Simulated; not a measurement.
# S4BH, PBE: a self-consistent calculation at fixed positions

Program: an electronic-structure code (development build), plane waves with its own PAW datasets. The cell is a known structure type with other elements put in, at an estimated volume. It was generated, and needn't be a real material.

## Input

Lengths are in Å, energies in eV and positions fractional. Keys for the starting density, mixing and convergence are left out.

```yaml
crystal:
  lattice:
    - [0.0, 5.142192, 0.0]
    - [5.485005, 0.0, 0.0]
    - [2.742503, 2.571096, -4.427183]
  atoms:
    - { symbol: S, position: [0.405, 0.315, 0.77] }
    - { symbol: S, position: [0.825, 0.915, 0.77] }
    - { symbol: S, position: [0.595, 0.085, 0.23] }
    - { symbol: S, position: [0.175, 0.685, 0.23] }
    - { symbol: B, position: [0.5, 0.0, 0.0] }
    - { symbol: H, position: [0.0, 0.0, 0.0] }
kpoints:
  mp_grid: { grid: [4, 4, 4], shift: [0.0, 0.0, 0.5] }
magnetization:
  spin_polarized: false
scf:
  occupations: { method: fermi_dirac }
  lower_state_search: "off"
hamiltonian:
  pseudopotentials: { kind: paw }
  xc: pbe
basis:
  ecutwfc: 420
```

## Result

- Free energy: -3776.0210 eV per cell, -629.3368 eV per atom (its zero depends on the PAW datasets)
- Energy extrapolated to zero smearing: -3775.9050 eV per cell
- Valence electrons: 28
- k-points at the start of the run: 17
- Spin: not polarised

Electrons near each atom are the smooth valence density's integral over a sphere (radii in Å: S 1.32, B 1.15, H 0.66). The spheres may overlap, only waves up to 11 Å⁻¹ are summed, and the values aren't ionic charges.

| Atom | Electrons |
|---|---|
| S 1 | 5.16 |
| S 2 | 5.16 |
| S 3 | 5.16 |
| S 4 | 5.16 |
| B 5 | 3.65 |
| H 6 | 0.45 |

Long-wave Fourier components of the smooth valence density, as its integral over the cell times exp(-iG·r), in electrons:

| h k l | d, Å | Re | Im |
|---|---|---|---|
| 0 1 0 | 4.663 | 6.72 | 0.00 |
| 0 1 1 | 4.663 | 6.72 | 0.00 |
| 1 0 0 | 4.447 | -4.30 | 0.00 |
| 1 0 1 | 4.447 | -4.30 | 0.00 |
| 0 0 1 | 4.427 | 4.82 | 0.00 |
| 1 -1 0 | 3.751 | -2.19 | 0.00 |
| 1 1 1 | 3.751 | -2.19 | 0.00 |
| 1 1 0 | 2.862 | -0.88 | 8.47 |
| 1 -1 1 | 2.862 | -0.88 | 8.47 |
| 1 -1 -1 | 2.862 | -0.88 | -8.47 |
| 1 1 2 | 2.862 | -0.88 | -8.47 |
| 0 2 1 | 2.743 | -5.08 | 0.00 |
| 0 1 2 | 2.599 | 0.23 | 0.00 |
| 0 1 -1 | 2.599 | 0.23 | 0.00 |

This state isn't known to be the ground state.
